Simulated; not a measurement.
# Ba2, PBE: a self-consistent calculation at fixed positions

Program: an electronic-structure code (development build), plane waves with its own PAW datasets. The system is an isolated atom, molecule or cluster in a periodic box.

## Input

Lengths are in Å, energies in eV and positions fractional. Keys for the starting density, mixing and convergence are left out.

```yaml
crystal:
  lattice:
    - [12.53156, 0.0, 0.0]
    - [0.0, 12.53156, 0.0]
    - [0.0, 0.0, 12.53156]
  atoms:
    - { symbol: Ba, position: [0.5, 0.5, 0.340869627], spin: 2.0 }
    - { symbol: Ba, position: [0.5, 0.5, 0.659130373], spin: 0.0 }
kpoints:
  mp_grid: { grid: [1, 1, 1], shift: [0.0, 0.0, 0.0] }
magnetization:
  spin_polarized: true
scf:
  occupations: { method: fermi_dirac }
hamiltonian:
  pseudopotentials: { kind: paw }
  xc: pbe
basis:
  ecutwfc: 420
```

## Result

- Free energy: -11895.6177 eV per cell, -5947.8089 eV per atom (its zero depends on the PAW datasets)
- Energy extrapolated to zero smearing: -11895.4917 eV per cell
- Valence electrons: 20
- k-points at the start of the run: 1
- Spin: collinear
- Total spin moment of the cell: about 1.8 μB

Electrons near each atom are the smooth valence density's integral over a sphere (radii in Å: Ba 1.40). The spheres may overlap, only waves up to 11 Å⁻¹ are summed, and the values aren't ionic charges. The spin moments are the program's own, from other spheres that don't overlap.

| Atom | Electrons | Spin moment, μB |
|---|---|---|
| Ba 1 | 7.30 | 0.34 |
| Ba 2 | 7.30 | 0.34 |

Long-wave Fourier components of the smooth valence density, as its integral over the cell times exp(-iG·r), in electrons:

| h k l | d, Å | Re | Im |
|---|---|---|---|
| 0 0 1 | 12.532 | -10.1 | 0.00 |
| 0 1 0 | 12.532 | -18.4 | 0.00 |
| 1 0 0 | 12.532 | -18.4 | 0.00 |
| 0 1 1 | 8.861 | 9.30 | 0.00 |
| 0 1 -1 | 8.861 | 9.30 | 0.00 |
| 1 0 1 | 8.861 | 9.30 | 0.00 |
| 1 0 -1 | 8.861 | 9.30 | 0.00 |
| 1 1 0 | 8.861 | 17.0 | 0.00 |
| 1 -1 0 | 8.861 | 17.0 | 0.00 |
| 1 1 1 | 7.235 | -8.61 | 0.00 |
| 1 1 -1 | 7.235 | -8.61 | 0.00 |
| 1 -1 1 | 7.235 | -8.61 | 0.00 |
| 1 -1 -1 | 7.235 | -8.61 | 0.00 |
| 0 0 2 | 6.266 | -5.47 | 0.00 |

This state isn't known to be the ground state.
